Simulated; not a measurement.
# TmMg2Li2Be2, PBE +U: a self-consistent calculation at fixed positions

Program: an electronic-structure code (development build), plane waves with its own PAW datasets. The cell is a known structure type with other elements put in, at an estimated volume. It was generated, and needn't be a real material.

## Input

Lengths are in Å, energies in eV and positions fractional. Keys for the starting density, mixing and convergence are left out.

```yaml
crystal:
  lattice:
    - [2.07885762, 3.600684, 0.0]
    - [-2.07885762, 3.600684, 0.0]
    - [-2.07885762, 1.20022536, 7.88676452]
  atoms:
    - { symbol: Tm, position: [0.0, 0.0, 0.0], spin: 2.0 }
    - { symbol: Mg, position: [0.86439, 0.27122, 0.59317] }
    - { symbol: Mg, position: [0.13561, 0.72878, 0.40683] }
    - { symbol: Li, position: [0.42941, 0.14118, 0.28823] }
    - { symbol: Li, position: [0.57059, 0.85882, 0.71177] }
    - { symbol: Be, position: [0.7579, 0.4842, 0.2737] }
    - { symbol: Be, position: [0.2421, 0.5158, 0.7263] }
kpoints:
  mp_grid: { grid: [5, 5, 3], shift: [0.0, 0.0, 0.5] }
magnetization:
  spin_polarized: true
scf:
  occupations: { method: methfessel_paxton, width: 0.0136 }
hamiltonian:
  pseudopotentials: { kind: paw }
  xc: pbe
  hubbard:
    projectors: all-electron-ortho-atomic
    sites: [{ species: Tm, l: f, u_eff: 3.71 }]
basis:
  ecutwfc: 420
```

## Result

- Free energy: -17351.4285 eV per cell, -2478.7755 eV per atom (its zero depends on the PAW datasets)
- Energy extrapolated to zero smearing: -17351.4285 eV per cell
- Valence electrons: 53
- k-points at the start of the run: 24
- Spin: collinear
- Total spin moment of the cell: about 1.2 μB

Electrons near each atom are the smooth valence density's integral over a sphere (radii in Å: Tm 1.40, Mg 1.40, Li 1.40, Be 1.31). The spheres may overlap, only waves up to 11 Å⁻¹ are summed, and the values aren't ionic charges. The spin moments are the program's own, from other spheres that don't overlap.

| Atom | Electrons | Spin moment, μB |
|---|---|---|
| Tm 1 | 20.81 | 1.10 |
| Mg 2 | 9.21 | 0.00 |
| Mg 3 | 9.21 | 0.00 |
| Li 4 | 3.03 | 0.01 |
| Li 5 | 3.03 | 0.01 |
| Be 6 | 1.75 | 0.00 |
| Be 7 | 1.75 | 0.00 |

Eigenvalues of the Hubbard occupation matrices (spin up; spin down):

- Tm 1 4f: 0.99 0.99 0.99 0.99 0.99 1.00 1.00; 0.00 0.96 0.97 0.97 0.99 0.99 0.99

Long-wave Fourier components of the smooth valence density, as its integral over the cell times exp(-iG·r), in electrons:

| h k l | d, Å | Re | Im |
|---|---|---|---|
| 0 0 1 | 7.887 | 4.02 | 0.00 |
| 0 0 2 | 3.943 | 18.2 | 0.00 |
| 1 0 0 | 3.560 | 23.7 | 0.00 |
| 0 1 1 | 3.560 | 23.7 | 0.00 |
| 1 1 0 | 3.560 | 23.7 | 0.00 |
| 1 0 -1 | 3.445 | 16.0 | 0.00 |
| 0 1 0 | 3.445 | 16.0 | 0.00 |
| 1 1 1 | 3.445 | 16.0 | 0.00 |
| 0 1 2 | 3.076 | 2.60 | 0.00 |
| 1 0 1 | 3.076 | 2.61 | 0.00 |
| 1 1 -1 | 3.076 | 2.61 | 0.00 |
| 1 0 -2 | 2.865 | 11.8 | 0.00 |
| 1 1 2 | 2.865 | 11.8 | 0.00 |
| 0 1 -1 | 2.865 | 11.8 | 0.00 |

This state isn't known to be the ground state. An open f shell has many self-consistent states, and a run often ends in a higher one.
